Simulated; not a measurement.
# O10Sr2CsTa3, PBE: a self-consistent calculation at fixed positions

Program: an electronic-structure code (development build), plane waves with its own PAW datasets. The cell is strained, with displaced atoms. It was generated, and needn't be a real material.

## Input

Lengths are in Å, energies in eV and positions fractional. Keys for the starting density, mixing and convergence are left out.

```yaml
crystal:
  lattice:
    - [3.89615045, 0.00256513, 0.00429219]
    - [0.00256513, 3.89574008, 0.00301193]
    - [0.0171026, 0.01200127, 15.52909981]
  atoms:
    - { symbol: O, position: [0.01029842, 0.48246889, 0.25638336] }
    - { symbol: O, position: [0.51893067, 0.00074241, 0.26088053] }
    - { symbol: O, position: [0.97372542, 0.52731203, 0.73921082] }
    - { symbol: O, position: [0.49799637, 0.98878278, 0.73690322] }
    - { symbol: Sr, position: [0.49140597, 0.50489715, 0.14354954] }
    - { symbol: Sr, position: [0.51179858, 0.50054646, 0.85578446] }
    - { symbol: O, position: [0.00957606, 0.97976551, 0.39784857] }
    - { symbol: O, position: [0.97776872, 0.98753303, 0.61030806] }
    - { symbol: Cs, position: [0.5039052, 0.492526, 0.49748502] }
    - { symbol: Ta, position: [0.0063698, 0.99931054, 0.28333044] }
    - { symbol: Ta, position: [0.01655338, 0.99929759, 0.71940549] }
    - { symbol: O, position: [0.00355271, 0.99541041, 0.12162045] }
    - { symbol: O, position: [0.9781655, 0.99304217, 0.87093048] }
    - { symbol: O, position: [0.98033743, 0.5077053, 0.99916223] }
    - { symbol: O, position: [0.48989141, 0.00514209, 0.99704902] }
    - { symbol: Ta, position: [0.00534216, 0.00617352, 0.99967852] }
kpoints:
  mp_grid: { grid: [5, 5, 2], shift: [0.0, 0.0, 0.5] }
magnetization:
  spin_polarized: false
scf:
  occupations: { method: fermi_dirac, width: 0.0181 }
  lower_state_search: "off"
hamiltonian:
  pseudopotentials: { kind: paw }
  xc: pbe
basis:
  ecutwfc: 420
```

## Result

- Free energy: -48251.3004 eV per cell, -3015.7063 eV per atom (its zero depends on the PAW datasets)
- Energy extrapolated to zero smearing: -48251.3004 eV per cell
- Valence electrons: 128
- k-points at the start of the run: 25
- Spin: not polarised

Electrons near each atom are the smooth valence density's integral over a sphere (radii in Å: O 0.95, Sr 1.40, Cs 1.40, Ta 1.40). The spheres may overlap, only waves up to 11 Å⁻¹ are summed, and the values aren't ionic charges.

| Atom | Electrons |
|---|---|
| O 1 | 5.81 |
| O 2 | 5.82 |
| O 3 | 5.84 |
| O 4 | 5.84 |
| Sr 5 | 8.05 |
| Sr 6 | 8.06 |
| O 7 | 5.73 |
| O 8 | 5.83 |
| Cs 9 | 6.70 |
| Ta 10 | 12.15 |
| Ta 11 | 12.59 |
| O 12 | 5.77 |
| O 13 | 5.73 |
| O 14 | 5.84 |
| O 15 | 5.85 |
| Ta 16 | 12.31 |

Long-wave Fourier components of the smooth valence density, as the integral over the cell of the density times exp(-iG·r), in electrons:

| h k l | d, Å | Re | Im |
|---|---|---|---|
| 0 0 1 | 15.529 | 20.2 | 0.59 |
| 0 0 2 | 7.764 | -15.0 | 0.26 |
| 0 0 3 | 5.176 | 13.7 | -1.02 |
| 1 0 0 | 3.896 | 28.6 | 1.15 |
| 0 1 0 | 3.896 | 28.8 | 1.94 |
| 0 0 4 | 3.882 | 24.0 | 1.19 |
| 1 0 1 | 3.781 | -0.46 | 0.48 |
| 0 1 1 | 3.780 | -0.74 | 0.08 |
| 0 1 -1 | 3.777 | 2.56 | -1.17 |
| 1 0 -1 | 3.777 | 3.14 | -0.01 |
| 1 0 2 | 3.485 | -5.93 | -0.15 |
| 0 1 2 | 3.484 | -5.28 | -0.65 |
| 0 1 -2 | 3.480 | -5.43 | -1.11 |
| 1 0 -2 | 3.479 | -4.67 | 0.35 |

This state isn't known to be the ground state.
